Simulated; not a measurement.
# Pd2Ga4Nb2, PBE: a self-consistent calculation at fixed positions

Program: an electronic-structure code (development build), plane waves with its own PAW datasets. The cell is a known structure type with other elements put in, then strained and with its atoms displaced. It was generated, and needn't be a real material.

## Input

Lengths are in Å, energies in eV and positions fractional. Keys for the starting density, mixing and convergence are left out.

```yaml
crystal:
  lattice:
    - [4.230541, 0.002148, -0.005096]
    - [2.112809, -4.870711, 0.007555]
    - [0.007694, 0.013311, -6.402519]
  atoms:
    - { symbol: Pd, position: [0.7359, 0.399583, 0.763533] }
    - { symbol: Pd, position: [0.212035, 0.58198, 0.244011] }
    - { symbol: Ga, position: [0.358376, 0.274958, 0.982726] }
    - { symbol: Ga, position: [0.612048, 0.778658, 0.433868] }
    - { symbol: Ga, position: [0.700752, 0.682466, 0.07676] }
    - { symbol: Ga, position: [0.376965, 0.291695, 0.565917] }
    - { symbol: Nb, position: [0.075899, 0.874296, 0.734503] }
    - { symbol: Nb, position: [0.894787, 0.187949, 0.261128] }
kpoints:
  mp_grid: { grid: [5, 4, 3], shift: [0.0, 0.0, 0.0] }
magnetization:
  spin_polarized: false
scf:
  occupations: { method: tetrahedron }
  lower_state_search: "off"
hamiltonian:
  pseudopotentials: { kind: paw }
  xc: pbe
basis:
  ecutwfc: 420
```

## Result

- Free energy: -38182.2557 eV per cell, -4772.7820 eV per atom (its zero depends on the PAW datasets)
- Valence electrons: 114
- k-points at the start of the run: 31
- Spin: not polarised

Electrons near each atom are the smooth valence density's integral over a sphere (radii in Å: Pd 1.40, Ga 1.40, Nb 1.40). The spheres may overlap, only waves up to 11 Å⁻¹ are summed, and the values aren't ionic charges.

| Atom | Electrons |
|---|---|
| Pd 1 | 17.67 |
| Pd 2 | 17.83 |
| Ga 3 | 12.52 |
| Ga 4 | 12.31 |
| Ga 5 | 12.57 |
| Ga 6 | 12.53 |
| Nb 7 | 11.06 |
| Nb 8 | 11.18 |

Long-wave Fourier components of the smooth valence density, as its integral over the cell times exp(-iG·r), in electrons:

| h k l | d, Å | Re | Im |
|---|---|---|---|
| 0 0 1 | 6.402 | 0.73 | -4.31 |
| 0 1 0 | 4.872 | -21.8 | -4.29 |
| 0 1 -1 | 3.885 | -21.2 | -6.06 |
| 1 0 0 | 3.882 | -8.38 | 2.98 |
| 1 1 0 | 3.879 | 0.98 | 4.44 |
| 0 1 1 | 3.869 | 7.56 | 1.21 |
| 1 0 1 | 3.325 | -3.10 | -0.76 |
| 1 1 1 | 3.318 | 4.00 | 8.14 |
| 1 1 -1 | 3.317 | -7.87 | -10.2 |
| 1 0 -1 | 3.314 | 9.74 | 4.26 |
| 0 0 2 | 3.201 | -11.2 | -5.01 |
| 0 1 -2 | 2.680 | 8.70 | -5.57 |
| 0 1 2 | 2.670 | 6.59 | 2.68 |
| 1 -1 0 | 2.578 | 14.8 | -3.38 |

This state isn't known to be the ground state.
